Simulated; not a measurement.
# Rh9Sc3, a composed functional: a self-consistent calculation at fixed positions

Program: an electronic-structure code (development build), plane waves with its own PAW datasets. The cell is a slab in vacuum. It was generated, and needn't be a real material.

## Input

Lengths are in Å, energies in eV and positions fractional. Keys for the starting density, mixing and convergence are left out.

```yaml
crystal:
  lattice:
    - [4.024575, 0.0, 0.0]
    - [-0.226833, 5.644861, 0.0]
    - [0.0, 0.0, 24.24264888]
  atoms:
    - { symbol: Rh, position: [0.965695, 0.861066, 0.41341178] }
    - { symbol: Rh, position: [0.994562, 0.363137, 0.53067097] }
    - { symbol: Rh, position: [0.012924, 0.848223, 0.64937825] }
    - { symbol: Rh, position: [0.500163, 0.111298, 0.35216179] }
    - { symbol: Rh, position: [0.501061, 0.59911, 0.46764148] }
    - { symbol: Rh, position: [0.512901, 0.084909, 0.58853731] }
    - { symbol: Rh, position: [0.483572, 0.612179, 0.35062175] }
    - { symbol: Rh, position: [0.499493, 0.123305, 0.46866556] }
    - { symbol: Rh, position: [0.522583, 0.595542, 0.5834547] }
    - { symbol: Sc, position: [0.000553, 0.358782, 0.41353864] }
    - { symbol: Sc, position: [0.024875, 0.845034, 0.53379736] }
    - { symbol: Sc, position: [0.022066, 0.337652, 0.64707853] }
kpoints:
  mp_grid: { grid: [5, 3, 1], shift: [0.5, 0.0, 0.0] }
magnetization:
  spin_polarized: false
scf:
  occupations: { method: fermi_dirac }
  lower_state_search: "off"
hamiltonian:
  pseudopotentials: { kind: paw }
  xc: { exchange: { slater: 0.5, rpbe: 0.5 }, correlation: vwn5 }
efield:
  axis: 3
  dipole_correction: true
basis:
  ecutwfc: 420
```

## Result

- Free energy: -63709.5689 eV per cell, -5309.1307 eV per atom (its zero depends on the PAW datasets)
- Energy extrapolated to zero smearing: -63709.3093 eV per cell
- Valence electrons: 186
- k-points at the start of the run: 8
- Spin: not polarised

Electrons near each atom are the smooth valence density's integral over a sphere (radii in Å: Rh 1.40, Sc 1.40). The spheres may overlap, only waves up to 11 Å⁻¹ are summed, and the values aren't ionic charges.

| Atom | Electrons |
|---|---|
| Rh 1 | 16.11 |
| Rh 2 | 16.25 |
| Rh 3 | 16.04 |
| Rh 4 | 15.98 |
| Rh 5 | 16.24 |
| Rh 6 | 16.20 |
| Rh 7 | 15.96 |
| Rh 8 | 16.20 |
| Rh 9 | 16.23 |
| Sc 10 | 9.71 |
| Sc 11 | 9.73 |
| Sc 12 | 9.47 |

Long-wave Fourier components of the smooth valence density, as the integral over the cell of the density times exp(-iG·r), in electrons:

| h k l | d, Å | Re | Im |
|---|---|---|---|
| 0 0 1 | 24.243 | -150 | -3.03 |
| 0 0 2 | 12.121 | 65.9 | 2.82 |
| 0 0 3 | 8.081 | 9.84 | 0.70 |
| 0 0 4 | 6.061 | -38.0 | -4.10 |
| 0 1 0 | 5.645 | 2.29 | 4.26 |
| 0 1 1 | 5.498 | -1.26 | -0.12 |
| 0 1 -1 | 5.498 | 1.38 | -3.12 |
| 0 1 2 | 5.117 | -5.06 | -4.36 |
| 0 1 -2 | 5.117 | -5.62 | -3.91 |
| 0 0 5 | 4.848 | 21.3 | 3.50 |
| 0 1 3 | 4.628 | 12.6 | 4.82 |
| 0 1 -3 | 4.628 | 6.78 | 12.3 |
| 0 1 4 | 4.131 | -16.0 | -1.47 |
| 0 1 -4 | 4.131 | -4.68 | -16.2 |

This state isn't known to be the ground state.
